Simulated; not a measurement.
# Cl8Th2, PBE: a self-consistent calculation at fixed positions

Program: an electronic-structure code (development build), plane waves with its own PAW datasets. The cell matches entry 2107082 of the Crystallography Open Database, at 0.992 times its volume per atom.

## Input

Lengths are in Å, energies in eV and positions fractional. Keys for the starting density, mixing and convergence are left out.

```yaml
crystal:
  lattice:
    - [-4.231282, 4.231282, 3.722192]
    - [4.231282, -4.231282, 3.722192]
    - [4.231282, 4.231282, -3.722192]
  atoms:
    - { symbol: Cl, position: [0.3625, 0.7992, 0.5633] }
    - { symbol: Cl, position: [0.7992, 0.7359, 0.4367] }
    - { symbol: Cl, position: [0.7359, 0.7992, 0.9367] }
    - { symbol: Cl, position: [0.7992, 0.3625, 0.0633] }
    - { symbol: Cl, position: [0.6375, 0.2008, 0.4367] }
    - { symbol: Cl, position: [0.2008, 0.6375, 0.9367] }
    - { symbol: Cl, position: [0.2641, 0.2008, 0.0633] }
    - { symbol: Cl, position: [0.2008, 0.2641, 0.5633] }
    - { symbol: Th, position: [0.875, 0.125, 0.75] }
    - { symbol: Th, position: [0.125, 0.875, 0.25] }
kpoints:
  mp_grid: { grid: [3, 3, 3], shift: [0.0, 0.0, 0.0] }
magnetization:
  spin_polarized: false
scf:
  occupations: { method: fermi_dirac }
  lower_state_search: "off"
hamiltonian:
  pseudopotentials: { kind: paw }
  xc: pbe
basis:
  ecutwfc: 420
```

## Result

- Free energy: -35124.9144 eV per cell, -3512.4914 eV per atom (its zero depends on the PAW datasets)
- Energy extrapolated to zero smearing: -35124.9144 eV per cell
- Valence electrons: 80
- k-points at the start of the run: 6
- Spin: not polarised

Electrons near each atom are the smooth valence density's integral over a sphere (radii in Å: Cl 1.28, Th 1.40). The spheres may overlap, only waves up to 11 Å⁻¹ are summed, and the values aren't ionic charges.

| Atom | Electrons |
|---|---|
| Cl 1 | 6.26 |
| Cl 2 | 6.26 |
| Cl 3 | 6.26 |
| Cl 4 | 6.26 |
| Cl 5 | 6.26 |
| Cl 6 | 6.26 |
| Cl 7 | 6.26 |
| Cl 8 | 6.26 |
| Th 9 | 8.47 |
| Th 10 | 8.47 |

Long-wave Fourier components of the smooth valence density, as its integral over the cell times exp(-iG·r), in electrons:

| h k l | d, Å | Re | Im |
|---|---|---|---|
| 0 1 0 | 5.590 | 10.0 | 0.00 |
| 0 1 -1 | 5.590 | -10.0 | 0.00 |
| 1 0 0 | 5.590 | 10.0 | 0.00 |
| 1 0 -1 | 5.590 | 10.0 | 0.00 |
| 1 -1 -1 | 4.231 | 18.5 | 0.00 |
| 1 -1 1 | 4.231 | -18.5 | 0.00 |
| 0 1 1 | 3.374 | -2.87 | 0.00 |
| 1 -2 0 | 3.374 | 2.87 | 0.00 |
| 1 -2 1 | 3.374 | 2.87 | 0.00 |
| 0 1 -2 | 3.374 | 2.87 | 0.00 |
| 1 0 1 | 3.374 | 2.87 | 0.00 |
| 1 0 -2 | 3.374 | 2.87 | 0.00 |
| 2 -1 0 | 3.374 | 2.87 | 0.00 |
| 2 -1 -1 | 3.374 | -2.87 | 0.00 |

This state isn't known to be the ground state.
